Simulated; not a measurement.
# Ho2Si4Co2, r2SCAN: a self-consistent calculation at fixed positions

Program: an electronic-structure code (development build), plane waves with its own PAW datasets. The cell is strained, with displaced atoms. It was generated, and needn't be a real material.

## Input

Lengths are in Å, energies in eV and positions fractional. Keys for the starting density, mixing and convergence are left out.

```yaml
crystal:
  lattice:
    - [4.045433, -0.031315, -0.05015]
    - [2.086636, -8.224618, -0.10191]
    - [0.049665, -0.037278, -4.04297]
  atoms:
    - { symbol: Ho, position: [0.098265, 0.78329, 0.757125], spin: 4.0 }
    - { symbol: Ho, position: [0.886703, 0.214818, 0.258016], spin: -4.0 }
    - { symbol: Si, position: [0.252783, 0.487763, 0.258256] }
    - { symbol: Si, position: [0.740214, 0.497514, 0.744307] }
    - { symbol: Si, position: [0.469577, 0.094198, 0.743096] }
    - { symbol: Si, position: [0.54632, 0.923851, 0.266196] }
    - { symbol: Co, position: [0.694178, 0.636505, 0.240009], spin: 3.0 }
    - { symbol: Co, position: [0.327696, 0.364168, 0.753316], spin: -3.0 }
kpoints:
  mp_grid: { grid: [5, 3, 5], shift: [0.0, 0.5, 0.0] }
magnetization:
  spin_polarized: true
scf:
  occupations: { method: fermi_dirac }
hamiltonian:
  pseudopotentials: { kind: paw }
  xc: r2scan
basis:
  ecutwfc: 500
```

## Result

- Free energy: -35488.9051 eV per cell, -4436.1131 eV per atom (its zero depends on the PAW datasets)
- Energy extrapolated to zero smearing: -35488.8189 eV per cell
- Valence electrons: 92
- k-points at the start of the run: 38
- Spin: collinear
- Total spin moment of the cell: about 0.0 μB

Electrons near each atom are the smooth valence density's integral over a sphere (radii in Å: Ho 1.40, Si 1.40, Co 1.39). The spheres may overlap, only waves up to 11 Å⁻¹ are summed, and the values aren't ionic charges. The spin moments are the program's own, from other spheres that don't overlap.

| Atom | Electrons | Spin moment, μB |
|---|---|---|
| Ho 1 | 18.76 | 3.94 |
| Ho 2 | 18.81 | -3.95 |
| Si 3 | 3.72 | 0.00 |
| Si 4 | 3.71 | 0.00 |
| Si 5 | 3.57 | 0.00 |
| Si 6 | 3.47 | 0.00 |
| Co 7 | 17.14 | 0.09 |
| Co 8 | 17.39 | -0.05 |

Long-wave Fourier components of the smooth valence density, as its integral over the cell times exp(-iG·r), in electrons:

| h k l | d, Å | Re | Im |
|---|---|---|---|
| 0 1 0 | 8.207 | -14.0 | -0.57 |
| 0 2 0 | 4.104 | -27.3 | -0.17 |
| 0 0 1 | 4.042 | 0.62 | 0.03 |
| 1 1 0 | 3.941 | 8.57 | 2.56 |
| 1 0 0 | 3.913 | 9.25 | 2.16 |
| 0 1 1 | 3.652 | -7.80 | 1.47 |
| 0 1 -1 | 3.600 | 6.00 | 2.16 |
| 1 2 0 | 3.276 | 10.7 | -2.35 |
| 1 -1 0 | 3.229 | 11.3 | -2.22 |
| 0 2 1 | 2.906 | -34.0 | -0.29 |
| 1 1 1 | 2.862 | -37.9 | 1.22 |
| 0 2 -1 | 2.853 | 33.2 | 0.16 |
| 1 0 1 | 2.839 | 36.5 | -1.17 |
| 1 0 -1 | 2.784 | -36.7 | 0.64 |

This state isn't known to be the ground state. An open f shell has many self-consistent states, and a run often ends in a higher one.
